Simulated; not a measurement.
# NaBe3, a composed functional: a self-consistent calculation at fixed positions

Program: an electronic-structure code (development build), plane waves with its own PAW datasets. The cell is a crystal's, with a point defect. It was generated, and needn't be a real material.

## Input

Lengths are in Å, energies in eV and positions fractional. Keys for the starting density, mixing and convergence are left out.

```yaml
crystal:
  lattice:
    - [4.028705, 2.358251, -0.045482]
    - [-1.349612, 2.369874, -0.001446]
    - [-0.034314, -0.022413, 4.118709]
  atoms:
    - { symbol: Na, position: [0.16637, 0.510937, 0.255208] }
    - { symbol: Be, position: [0.663978, 0.983898, 0.269773] }
    - { symbol: Be, position: [0.353274, 0.999362, 0.75761] }
    - { symbol: Be, position: [0.829066, 0.473211, 0.746339] }
kpoints:
  mp_grid: { grid: [4, 7, 5], shift: [0.5, 0.5, 0.0] }
magnetization:
  spin_polarized: false
scf:
  occupations: { method: fermi_dirac }
  lower_state_search: "off"
hamiltonian:
  pseudopotentials: { kind: paw }
  xc:
    exchange: { pbe: { weight: 1.0, kappa: 0.713, mu: 0.1657 } }
    correlation: pbe
basis:
  ecutwfc: 420
```

## Result

- Free energy: -1749.2614 eV per cell, -437.3154 eV per atom (its zero depends on the PAW datasets)
- Energy extrapolated to zero smearing: -1749.2404 eV per cell
- Valence electrons: 15
- k-points at the start of the run: 70
- Spin: not polarised

Electrons near each atom are the smooth valence density's integral over a sphere (radii in Å: Na 1.40, Be 1.31). The spheres may overlap, only waves up to 11 Å⁻¹ are summed, and the values aren't ionic charges.

| Atom | Electrons |
|---|---|
| Na 1 | 8.69 |
| Be 2 | 1.59 |
| Be 3 | 1.54 |
| Be 4 | 1.51 |

Long-wave Fourier components of the smooth valence density, as its integral over the cell times exp(-iG·r), in electrons:

| h k l | d, Å | Re | Im |
|---|---|---|---|
| 1 0 0 | 4.667 | 3.08 | -5.55 |
| 0 0 1 | 4.118 | -0.36 | -6.44 |
| 1 0 -1 | 3.119 | 5.28 | 3.22 |
| 1 0 1 | 3.058 | -5.46 | -3.05 |
| 0 1 0 | 2.727 | -6.01 | 0.41 |
| 1 1 0 | 2.367 | -2.87 | 5.20 |
| 1 -1 0 | 2.342 | -3.56 | 4.82 |
| 2 0 0 | 2.334 | -3.09 | -5.00 |
| 0 1 -1 | 2.275 | -0.24 | -5.71 |
| 0 1 1 | 2.273 | 0.61 | 5.69 |
| 1 1 -1 | 2.062 | -4.82 | -2.57 |
| 0 0 2 | 2.059 | -5.40 | 0.35 |
| 2 0 -1 | 2.048 | 4.81 | -2.54 |
| 1 -1 -1 | 2.044 | -4.38 | -3.19 |

This state isn't known to be the ground state.
